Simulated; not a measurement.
# Rh5Dy, a composed functional: a self-consistent calculation at fixed positions

Program: an electronic-structure code (development build), plane waves with its own PAW datasets. The cell is strained, with displaced atoms. It was generated, and needn't be a real material.

## Input

Lengths are in Å, energies in eV and positions fractional. Keys for the starting density, mixing and convergence are left out.

```yaml
crystal:
  lattice:
    - [2.604766, 4.350326, 0.026996]
    - [-2.613556, 4.3554, 0.085738]
    - [-0.049035, 0.054332, 4.304886]
  atoms:
    - { symbol: Rh, position: [0.347354, 0.319347, 0.977558] }
    - { symbol: Rh, position: [0.606073, 0.67393, 0.060194] }
    - { symbol: Dy, position: [0.961385, 0.020052, 0.021622] }
    - { symbol: Rh, position: [0.533046, 0.469756, 0.514111] }
    - { symbol: Rh, position: [0.437834, 0.053552, 0.485508] }
    - { symbol: Rh, position: [0.911617, 0.596978, 0.435662] }
kpoints:
  mp_grid: { grid: [4, 4, 4], shift: [0.5, 0.5, 0.5] }
magnetization:
  spin_polarized: false
scf:
  occupations: { method: fermi_dirac }
  lower_state_search: "off"
hamiltonian:
  pseudopotentials: { kind: paw }
  xc:
    exchange: { pbe: { weight: 1.0, kappa: 1.298, mu: 0.1492 } }
    correlation: { pbe: { weight: 1.0, beta: 0.036 } }
basis:
  ecutwfc: 420
```

## Result

- Free energy: -42370.1982 eV per cell, -7061.6997 eV per atom (its zero depends on the PAW datasets)
- Energy extrapolated to zero smearing: -42369.7367 eV per cell
- Valence electrons: 105
- k-points at the start of the run: 32
- Spin: not polarised

Electrons near each atom are the smooth valence density's integral over a sphere (radii in Å: Rh 1.40, Dy 1.40). The spheres may overlap, only waves up to 11 Å⁻¹ are summed, and the values aren't ionic charges.

| Atom | Electrons |
|---|---|
| Rh 1 | 16.54 |
| Rh 2 | 16.90 |
| Dy 3 | 17.99 |
| Rh 4 | 16.84 |
| Rh 5 | 16.65 |
| Rh 6 | 16.81 |

Long-wave Fourier components of the smooth valence density, as its integral over the cell times exp(-iG·r), in electrons:

| h k l | d, Å | Re | Im |
|---|---|---|---|
| 0 1 0 | 4.478 | -8.02 | -1.54 |
| 1 0 0 | 4.472 | -17.6 | 5.87 |
| 1 1 0 | 4.352 | -7.17 | 0.04 |
| 0 0 1 | 4.303 | 2.15 | -10.5 |
| 0 1 1 | 3.154 | 19.5 | -1.44 |
| 1 0 -1 | 3.110 | 4.51 | 0.14 |
| 1 1 1 | 3.100 | 10.5 | 5.69 |
| 1 0 1 | 3.091 | 16.3 | -6.02 |
| 0 1 -1 | 3.053 | 4.93 | -3.60 |
| 1 1 -1 | 3.022 | 19.9 | -3.28 |
| 1 -1 0 | 2.609 | 26.1 | -12.2 |
| 1 2 0 | 2.537 | 18.2 | -1.27 |
| 2 1 0 | 2.534 | 17.5 | 10.5 |
| 1 -1 -1 | 2.253 | 26.1 | 20.5 |

This state isn't known to be the ground state.
